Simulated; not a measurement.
# F6CsBr, LDA: a self-consistent calculation at fixed positions

Program: an electronic-structure code (development build), plane waves with its own PAW datasets. The cell is strained, with displaced atoms. It was generated, and needn't be a real material.

## Input

Lengths are in Å, energies in eV and positions fractional. Keys for the starting density, mixing and convergence are left out.

```yaml
crystal:
  lattice:
    - [5.202071, 0.109209, 0.141792]
    - [-0.48047, 5.059655, 0.026805]
    - [-0.463104, -0.61743, 5.012331]
  atoms:
    - { symbol: F, position: [0.070412, 0.789921, 0.714902] }
    - { symbol: F, position: [0.716672, 0.075774, 0.796279] }
    - { symbol: F, position: [0.807254, 0.696239, 0.064393] }
    - { symbol: F, position: [0.920228, 0.147634, 0.306062] }
    - { symbol: F, position: [0.302568, 0.920384, 0.17226] }
    - { symbol: F, position: [0.185429, 0.299038, 0.9505] }
    - { symbol: Cs, position: [0.501894, 0.495568, 0.487503] }
    - { symbol: Br, position: [0.99722, 0.987055, 0.012929] }
kpoints:
  mp_grid: { grid: [4, 4, 4], shift: [0.5, 0.5, 0.0] }
magnetization:
  spin_polarized: false
scf:
  occupations: { method: fermi_dirac }
  lower_state_search: "off"
hamiltonian:
  pseudopotentials: { kind: paw }
  xc: lda
basis:
  ecutwfc: 420
```

## Result

- Free energy: -12956.2610 eV per cell, -1619.5326 eV per atom (its zero depends on the PAW datasets)
- Energy extrapolated to zero smearing: -12956.2610 eV per cell
- Valence electrons: 58
- k-points at the start of the run: 32
- Spin: not polarised

Electrons near each atom are the smooth valence density's integral over a sphere (radii in Å: F 0.96, Cs 1.40, Br 1.40). The spheres may overlap, only waves up to 11 Å⁻¹ are summed, and the values aren't ionic charges.

| Atom | Electrons |
|---|---|
| F 1 | 6.71 |
| F 2 | 6.67 |
| F 3 | 6.72 |
| F 4 | 6.76 |
| F 5 | 6.70 |
| F 6 | 6.67 |
| Cs 7 | 6.67 |
| Br 8 | 8.35 |

Long-wave Fourier components of the smooth valence density, as its integral over the cell times exp(-iG·r), in electrons:

| h k l | d, Å | Re | Im |
|---|---|---|---|
| 1 0 0 | 5.176 | 11.5 | 0.77 |
| 0 1 0 | 5.036 | 11.4 | 1.34 |
| 0 0 1 | 5.028 | 12.0 | -0.54 |
| 0 1 -1 | 3.778 | 7.55 | 2.15 |
| 1 -1 0 | 3.766 | 8.28 | 0.34 |
| 1 0 -1 | 3.751 | 9.10 | -2.40 |
| 1 0 1 | 3.478 | 5.30 | -0.61 |
| 1 1 0 | 3.471 | 6.75 | 1.89 |
| 0 1 1 | 3.373 | 4.52 | -0.13 |
| 1 -1 1 | 3.058 | 4.64 | -3.37 |
| 1 1 -1 | 3.045 | 3.24 | -0.73 |
| 1 -1 -1 | 2.972 | 3.65 | 1.29 |
| 1 1 1 | 2.699 | -26.3 | -1.82 |
| 2 0 0 | 2.588 | -6.00 | 1.05 |

This state isn't known to be the ground state.
